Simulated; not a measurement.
# Pd3Gd3Co3, PBE: a self-consistent calculation at fixed positions

Program: an electronic-structure code (development build), plane waves with its own PAW datasets. The cell is a known structure type with other elements put in, at an estimated volume. It was generated, and needn't be a real material.

## Input

Lengths are in Å, energies in eV and positions fractional. Keys for the starting density, mixing and convergence are left out.

```yaml
crystal:
  lattice:
    - [7.25871622, 0.0, 0.0]
    - [-3.62935761, 6.28623552, 0.0]
    - [0.0, 0.0, 3.9104744]
  atoms:
    - { symbol: Pd, position: [0.3333, 0.6667, 0.5] }
    - { symbol: Pd, position: [0.6667, 0.3333, 0.5] }
    - { symbol: Gd, position: [0.41365, 0.0, 0.0] }
    - { symbol: Gd, position: [0.58635, 0.58635, 0.0] }
    - { symbol: Gd, position: [0.0, 0.41365, 0.0] }
    - { symbol: Pd, position: [0.0, 0.0, 0.0] }
    - { symbol: Co, position: [0.7574, 0.0, 0.5] }
    - { symbol: Co, position: [0.2426, 0.2426, 0.5] }
    - { symbol: Co, position: [0.0, 0.7574, 0.5] }
kpoints:
  mp_grid: { grid: [3, 3, 5], shift: [0.0, 0.0, 0.5] }
magnetization:
  spin_polarized: true
scf:
  occupations: { method: fermi_dirac }
hamiltonian:
  pseudopotentials: { kind: paw }
  xc: pbe
basis:
  ecutwfc: 420
```

## Result

- Free energy: -64296.2399 eV per cell, -7144.0267 eV per atom (its zero depends on the PAW datasets)
- Energy extrapolated to zero smearing: -64295.9944 eV per cell
- Valence electrons: 159
- k-points at the start of the run: 12
- Spin: collinear
- Total spin moment of the cell: about 17.0 μB

Electrons near each atom are the smooth valence density's integral over a sphere (radii in Å: Pd 1.40, Gd 1.40, Co 1.39). The spheres may overlap, only waves up to 11 Å⁻¹ are summed, and the values aren't ionic charges. The spin moments are the program's own, from other spheres that don't overlap.

| Atom | Electrons | Spin moment, μB |
|---|---|---|
| Pd 1 | 17.39 | -0.03 |
| Pd 2 | 17.39 | -0.03 |
| Gd 3 | 15.75 | 7.04 |
| Gd 4 | 15.75 | 7.04 |
| Gd 5 | 15.75 | 7.04 |
| Pd 6 | 17.38 | -0.19 |
| Co 7 | 16.29 | -1.63 |
| Co 8 | 16.29 | -1.63 |
| Co 9 | 16.29 | -1.63 |

Long-wave Fourier components of the smooth valence density, as its integral over the cell times exp(-iG·r), in electrons:

| h k l | d, Å | Re | Im |
|---|---|---|---|
| 0 1 0 | 6.286 | 6.19 | 0.00 |
| 1 0 0 | 6.286 | 6.19 | 0.00 |
| 1 -1 0 | 6.286 | 6.17 | 0.00 |
| 0 0 1 | 3.910 | -18.4 | 0.00 |
| 1 1 0 | 3.629 | 12.4 | 3.07 |
| 1 -2 0 | 3.629 | 12.4 | 3.07 |
| 2 -1 0 | 3.629 | 12.4 | -3.07 |
| 0 1 1 | 3.320 | 2.70 | 0.00 |
| 0 1 -1 | 3.320 | 2.70 | 0.00 |
| 1 0 1 | 3.320 | 2.70 | 0.00 |
| 1 0 -1 | 3.320 | 2.70 | 0.00 |
| 1 -1 1 | 3.320 | 2.71 | 0.00 |
| 1 -1 -1 | 3.320 | 2.71 | 0.00 |
| 0 2 0 | 3.143 | 8.13 | 0.00 |

This state isn't known to be the ground state.
